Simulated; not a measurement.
# SeK2Cl6, a composed functional: a self-consistent calculation at fixed positions

Program: an electronic-structure code (development build), plane waves with its own PAW datasets. The cell is a known structure type with other elements put in, then strained and with its atoms displaced. It was generated, and needn't be a real material.

## Input

Lengths are in Å, energies in eV and positions fractional. Keys for the starting density, mixing and convergence are left out.

```yaml
crystal:
  lattice:
    - [-0.015279, 7.269123, -0.06711]
    - [7.209119, -0.015279, 0.049993]
    - [3.561569, 3.674376, -5.182342]
  atoms:
    - { symbol: Se, position: [0.991547, 0.989322, 0.009673] }
    - { symbol: K, position: [0.250076, 0.751631, 0.500557] }
    - { symbol: K, position: [0.758427, 0.254215, 0.48789] }
    - { symbol: Cl, position: [0.258584, 0.253697, 0.490853] }
    - { symbol: Cl, position: [0.746463, 0.755125, 0.501196] }
    - { symbol: Cl, position: [0.242394, 0.247672, 0.012876] }
    - { symbol: Cl, position: [0.255046, 0.751039, 0.99332] }
    - { symbol: Cl, position: [0.749509, 0.747345, 0.99995] }
    - { symbol: Cl, position: [0.747669, 0.243029, 0.002877] }
kpoints:
  mp_grid: { grid: [3, 3, 4], shift: [0.0, 0.0, 0.5] }
magnetization:
  spin_polarized: false
scf:
  occupations: { method: fermi_dirac, width: 0.0768 }
  lower_state_search: "off"
hamiltonian:
  pseudopotentials: { kind: paw }
  xc: { exchange: { rpbe: 0.15, rpw86: 0.85 }, correlation: lda }
basis:
  ecutwfc: 420
```

## Result

- Free energy: -15363.9223 eV per cell, -1707.1025 eV per atom (its zero depends on the PAW datasets)
- Energy extrapolated to zero smearing: -15363.9223 eV per cell
- Valence electrons: 76
- k-points at the start of the run: 18
- Spin: not polarised

Electrons near each atom are the smooth valence density's integral over a sphere (radii in Å: Se 1.40, K 1.40, Cl 1.28). The spheres may overlap, only waves up to 11 Å⁻¹ are summed, and the values aren't ionic charges.

| Atom | Electrons |
|---|---|
| Se 1 | 14.45 |
| K 2 | 7.77 |
| K 3 | 7.77 |
| Cl 4 | 6.12 |
| Cl 5 | 6.13 |
| Cl 6 | 6.13 |
| Cl 7 | 6.13 |
| Cl 8 | 6.13 |
| Cl 9 | 6.13 |

Long-wave Fourier components of the smooth valence density, as its integral over the cell times exp(-iG·r), in electrons:

| h k l | d, Å | Re | Im |
|---|---|---|---|
| 1 0 1 | 5.999 | 14.1 | -0.09 |
| 0 1 0 | 5.953 | 14.2 | 0.86 |
| 1 0 0 | 5.896 | 13.9 | 0.66 |
| 0 1 1 | 5.877 | 12.5 | 0.10 |
| 0 0 1 | 5.173 | 10.6 | -1.93 |
| 1 -1 0 | 5.128 | 10.6 | 0.47 |
| 1 1 1 | 5.108 | 10.5 | 0.95 |
| 1 -1 1 | 3.684 | 14.5 | -1.02 |
| 1 1 2 | 3.640 | 14.5 | 0.90 |
| 2 0 1 | 3.634 | 14.5 | 0.23 |
| 1 1 0 | 3.629 | 14.4 | 1.00 |
| 0 2 1 | 3.604 | 14.4 | 0.24 |
| 1 -1 -1 | 3.601 | 14.4 | 0.92 |
| 1 0 2 | 3.138 | 10.4 | -0.75 |

This state isn't known to be the ground state.
